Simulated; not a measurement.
# Ge4Cu2Fe4, a composed functional: a self-consistent calculation at fixed positions

Program: an electronic-structure code (development build), plane waves with its own PAW datasets. The cell matches entry 1540756 of the Crystallography Open Database, at 1.010 times its volume per atom.

## Input

Lengths are in Å, energies in eV and positions fractional. Keys for the starting density, mixing and convergence are left out.

```yaml
crystal:
  lattice:
    - [4.994108, 0.0, 0.0]
    - [0.0, 3.982846, 0.0]
    - [0.0, 0.0, 6.798929]
  atoms:
    - { symbol: Ge, position: [0.25, 0.5, 0.803] }
    - { symbol: Ge, position: [0.75, 0.5, 0.197] }
    - { symbol: Cu, position: [0.0, 0.0, 0.0] }
    - { symbol: Cu, position: [0.5, 0.0, 0.0] }
    - { symbol: Fe, position: [0.25, 0.5, 0.154] }
    - { symbol: Fe, position: [0.75, 0.5, 0.846] }
    - { symbol: Fe, position: [0.0, 0.5, 0.5] }
    - { symbol: Fe, position: [0.5, 0.5, 0.5] }
    - { symbol: Ge, position: [0.25, 0.0, 0.374] }
    - { symbol: Ge, position: [0.75, 0.0, 0.626] }
kpoints:
  mp_grid: { grid: [4, 5, 3], shift: [0.0, 0.5, 0.5] }
magnetization:
  spin_polarized: false
scf:
  occupations: { method: fermi_dirac }
  lower_state_search: "off"
hamiltonian:
  pseudopotentials: { kind: paw }
  xc: { exchange: { pbe: 0.33, slater: 0.67 }, correlation: lyp }
basis:
  ecutwfc: 420
```

## Result

- Free energy: -47675.4623 eV per cell, -4767.5462 eV per atom (its zero depends on the PAW datasets)
- Energy extrapolated to zero smearing: -47675.2961 eV per cell
- Valence electrons: 158
- k-points at the start of the run: 18
- Spin: not polarised

Electrons near each atom are the smooth valence density's integral over a sphere (radii in Å: Ge 1.40, Cu 1.40, Fe 1.40). The spheres may overlap, only waves up to 11 Å⁻¹ are summed, and the values aren't ionic charges.

| Atom | Electrons |
|---|---|
| Ge 1 | 13.24 |
| Ge 2 | 13.24 |
| Cu 3 | 18.79 |
| Cu 4 | 18.79 |
| Fe 5 | 16.08 |
| Fe 6 | 16.08 |
| Fe 7 | 16.16 |
| Fe 8 | 16.16 |
| Ge 9 | 13.12 |
| Ge 10 | 13.12 |

Long-wave Fourier components of the smooth valence density, as its integral over the cell times exp(-iG·r), in electrons:

| h k l | d, Å | Re | Im |
|---|---|---|---|
| 0 0 1 | 6.799 | 13.3 | 0.00 |
| 1 0 1 | 4.025 | -16.5 | 0.00 |
| 1 0 -1 | 4.025 | 16.5 | 0.00 |
| 0 1 0 | 3.983 | -20.2 | 0.00 |
| 0 1 1 | 3.437 | 20.1 | 0.00 |
| 0 1 -1 | 3.437 | 20.1 | 0.00 |
| 0 0 2 | 3.400 | 30.0 | 0.00 |
| 1 1 1 | 2.831 | -12.7 | 0.00 |
| 1 1 -1 | 2.831 | 12.7 | 0.00 |
| 1 -1 1 | 2.831 | -12.7 | 0.00 |
| 1 -1 -1 | 2.831 | 12.7 | 0.00 |
| 1 0 2 | 2.810 | 9.35 | 0.00 |
| 1 0 -2 | 2.810 | -9.35 | 0.00 |
| 0 1 2 | 2.586 | 27.3 | 0.00 |

This state isn't known to be the ground state.
